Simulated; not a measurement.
# Br2Ag2Li2, a composed functional: a self-consistent calculation at fixed positions

Program: an electronic-structure code (development build), plane waves with its own PAW datasets. The cell is a known structure type with other elements put in, at an estimated volume. It was generated, and needn't be a real material.

## Input

Lengths are in Å, energies in eV and positions fractional. Keys for the starting density, mixing and convergence are left out.

```yaml
crystal:
  lattice:
    - [4.432272, 0.0, 0.0]
    - [-2.216136, 3.838464, 0.0]
    - [0.0, 0.0, 7.396814]
  atoms:
    - { symbol: Br, position: [0.3333, 0.6667, 0.25] }
    - { symbol: Br, position: [0.6666, 0.3333, 0.75] }
    - { symbol: Ag, position: [0.3333, 0.6667, 0.75] }
    - { symbol: Ag, position: [0.6666, 0.3333, 0.25] }
    - { symbol: Li, position: [0.0, 0.0, 0.0] }
    - { symbol: Li, position: [0.0, 0.0, 0.5] }
kpoints:
  mp_grid: { grid: [3, 3, 2], shift: [0, 0, 0] }
magnetization:
  spin_polarized: false
scf:
  occupations: { method: fermi_dirac }
hamiltonian:
  pseudopotentials: { kind: paw }
  xc:
    exchange: pbe
    correlation: pbe
    exx: { coeff: 0.236, omega: 0.241 }
basis:
  ecutwfc: 420
```

## Result

The hybrid ran on the mesh above. Its free energy and density were then corrected to a 5×5×3 mesh, by adding the change that a PBE run showed between the two meshes.

- Free energy: -21167.2866 eV per cell, -3527.8811 eV per atom (its zero depends on the PAW datasets)
- Valence electrons: 58
- k-points at the start of the run: 8
- Spin: not polarised

Electrons near each atom are the smooth valence density's integral over a sphere (radii in Å: Br 1.40, Ag 1.40, Li 1.40). The spheres may overlap, only waves up to 11 Å⁻¹ are summed, and the values aren't ionic charges.

| Atom | Electrons |
|---|---|
| Br 1 | 6.20 |
| Br 2 | 6.20 |
| Ag 3 | 18.15 |
| Ag 4 | 18.15 |
| Li 5 | 2.38 |
| Li 6 | 2.38 |

Long-wave Fourier components of the smooth valence density, as its integral over the cell times exp(-iG·r), in electrons:

| h k l | d, Å | Re | Im |
|---|---|---|---|
| 0 1 0 | 3.838 | -14.6 | 0.00 |
| 1 0 0 | 3.838 | -14.6 | -0.01 |
| 1 -1 0 | 3.838 | -14.6 | -0.01 |
| 0 0 2 | 3.698 | -32.5 | 0.00 |
| 0 1 1 | 3.407 | -17.8 | 0.00 |
| 0 1 -1 | 3.407 | 17.8 | 0.00 |
| 1 0 1 | 3.407 | 17.8 | 0.01 |
| 1 0 -1 | 3.407 | -17.8 | -0.01 |
| 1 -1 1 | 3.407 | -17.8 | -0.01 |
| 1 -1 -1 | 3.407 | 17.8 | 0.01 |
| 0 1 2 | 2.663 | 17.0 | 0.00 |
| 0 1 -2 | 2.663 | 17.0 | 0.00 |
| 1 0 2 | 2.663 | 17.0 | 0.00 |
| 1 0 -2 | 2.663 | 17.0 | 0.00 |

This state isn't known to be the ground state.
